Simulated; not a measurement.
# Pb3Ge6Fe2, a composed functional: a self-consistent calculation at fixed positions

Program: an electronic-structure code (development build), plane waves with its own PAW datasets. The cell is a crystal's, with a point defect. It was generated, and needn't be a real material.

## Input

Lengths are in Å, energies in eV and positions fractional. Keys for the starting density, mixing and convergence are left out.

```yaml
crystal:
  lattice:
    - [4.40208, 0.007558, -0.068078]
    - [2.178381, -12.985041, -0.01136]
    - [0.0679, 0.007545, -4.265016]
  atoms:
    - { symbol: Pb, position: [0.994948, 0.97469, 0.982953] }
    - { symbol: Pb, position: [0.290793, 0.387503, 0.509382] }
    - { symbol: Pb, position: [0.624123, 0.609526, 0.536267] }
    - { symbol: Ge, position: [0.533673, 0.993297, 0.515593] }
    - { symbol: Ge, position: [0.72861, 0.424911, 0.918174] }
    - { symbol: Ge, position: [0.359686, 0.168959, 0.978065] }
    - { symbol: Ge, position: [0.624207, 0.833269, 0.02711] }
    - { symbol: Ge, position: [0.047008, 0.830997, 0.516182] }
    - { symbol: Ge, position: [0.90111, 0.176066, 0.483828] }
    - { symbol: Fe, position: [0.110986, 0.739169, 0.025931] }
    - { symbol: Fe, position: [0.79787, 0.264531, 0.073322] }
kpoints:
  mp_grid: { grid: [4, 2, 4], shift: [0.0, 0.0, 0.0] }
magnetization:
  spin_polarized: false
scf:
  occupations: { method: fermi_dirac, width: 0.0942 }
  lower_state_search: "off"
hamiltonian:
  pseudopotentials: { kind: paw }
  xc: { exchange: { rpbe: 0.46, rpw86: 0.54 }, correlation: pbesol }
basis:
  ecutwfc: 420
```

## Result

- Free energy: -70844.3838 eV per cell, -6440.3985 eV per atom (its zero depends on the PAW datasets)
- Energy extrapolated to zero smearing: -70844.2610 eV per cell
- Valence electrons: 158
- k-points at the start of the run: 20
- Spin: not polarised

Electrons near each atom are the smooth valence density's integral over a sphere (radii in Å: Pb 1.40, Ge 1.40, Fe 1.40). The spheres may overlap, only waves up to 11 Å⁻¹ are summed, and the values aren't ionic charges.

| Atom | Electrons |
|---|---|
| Pb 1 | 12.15 |
| Pb 2 | 12.00 |
| Pb 3 | 11.91 |
| Ge 4 | 12.76 |
| Ge 5 | 13.02 |
| Ge 6 | 12.76 |
| Ge 7 | 13.01 |
| Ge 8 | 13.02 |
| Ge 9 | 12.99 |
| Fe 10 | 15.62 |
| Fe 11 | 16.07 |

Long-wave Fourier components of the smooth valence density, as its integral over the cell times exp(-iG·r), in electrons:

| h k l | d, Å | Re | Im |
|---|---|---|---|
| 0 1 0 | 12.989 | 17.9 | -4.05 |
| 0 2 0 | 6.494 | -20.9 | 16.7 |
| 1 0 0 | 4.341 | 6.87 | 18.3 |
| 1 1 0 | 4.336 | 18.3 | 0.82 |
| 0 3 0 | 4.330 | -10.7 | -3.20 |
| 0 0 1 | 4.263 | 14.1 | 2.04 |
| 0 1 -1 | 4.055 | 4.27 | 2.58 |
| 0 1 1 | 4.047 | 1.26 | -6.15 |
| 1 -1 0 | 3.928 | -2.29 | -10.6 |
| 1 2 0 | 3.918 | -24.4 | 8.66 |
| 0 2 -1 | 3.570 | -20.6 | -4.18 |
| 0 2 1 | 3.558 | -23.4 | 22.2 |
| 1 -2 0 | 3.364 | -16.7 | -1.71 |
| 1 3 0 | 3.352 | -29.7 | -5.66 |

This state isn't known to be the ground state.
